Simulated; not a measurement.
# Si2EuAu2, PBE: a self-consistent calculation at fixed positions

Program: an electronic-structure code (development build), plane waves with its own PAW datasets. The cell is strained, with displaced atoms. It was generated, and needn't be a real material.

## Input

Lengths are in Å, energies in eV and positions fractional. Keys for the starting density, mixing and convergence are left out.

```yaml
crystal:
  lattice:
    - [0.01515, 4.266705, 0.00947]
    - [4.273559, 0.01515, -0.011465]
    - [2.157656, 2.12994, -4.957484]
  atoms:
    - { symbol: Si, position: [0.374863, 0.337506, 0.235608] }
    - { symbol: Si, position: [0.64347, 0.612729, 0.775294] }
    - { symbol: Eu, position: [0.01057, 0.994122, 0.00404] }
    - { symbol: Au, position: [0.756851, 0.201132, 0.547627] }
    - { symbol: Au, position: [0.223502, 0.772071, 0.488517] }
kpoints:
  mp_grid: { grid: [5, 5, 4], shift: [0.0, 0.0, 0.0] }
magnetization:
  spin_polarized: true
scf:
  occupations: { method: fermi_dirac, width: 0.0809 }
hamiltonian:
  pseudopotentials: { kind: paw }
  xc: pbe
basis:
  ecutwfc: 420
```

## Result

- Free energy: -36338.5699 eV per cell, -7267.7140 eV per atom (its zero depends on the PAW datasets)
- Energy extrapolated to zero smearing: -36338.5300 eV per cell
- Valence electrons: 63
- k-points at the start of the run: 51
- Spin: collinear
- Total spin moment of the cell: about 6.7 μB

Electrons near each atom are the smooth valence density's integral over a sphere (radii in Å: Si 1.40, Eu 1.40, Au 1.40). The spheres may overlap, only waves up to 11 Å⁻¹ are summed, and the values aren't ionic charges. The spin moments are the program's own, from other spheres that don't overlap.

| Atom | Electrons | Spin moment, μB |
|---|---|---|
| Si 1 | 3.78 | -0.01 |
| Si 2 | 3.89 | -0.01 |
| Eu 3 | 14.85 | 6.60 |
| Au 4 | 18.17 | -0.01 |
| Au 5 | 18.22 | -0.01 |

Long-wave Fourier components of the smooth valence density, as its integral over the cell times exp(-iG·r), in electrons:

| h k l | d, Å | Re | Im |
|---|---|---|---|
| 0 0 1 | 4.956 | -16.6 | 3.14 |
| 0 1 1 | 3.932 | 7.61 | -0.23 |
| 1 0 0 | 3.925 | 12.2 | -0.46 |
| 0 1 0 | 3.917 | 15.6 | 0.56 |
| 1 0 1 | 3.913 | 0.53 | -0.38 |
| 1 1 1 | 3.030 | -11.7 | -1.16 |
| 1 -1 0 | 3.009 | -10.5 | -0.99 |
| 0 1 2 | 2.621 | 5.98 | 0.36 |
| 1 0 -1 | 2.618 | 11.0 | -0.08 |
| 0 1 -1 | 2.607 | 1.26 | -0.92 |
| 1 0 2 | 2.607 | 18.1 | -2.59 |
| 1 1 2 | 2.586 | 28.2 | -2.23 |
| 1 1 0 | 2.584 | 28.0 | 2.64 |
| 1 -1 -1 | 2.580 | 28.3 | 1.14 |

This state isn't known to be the ground state.
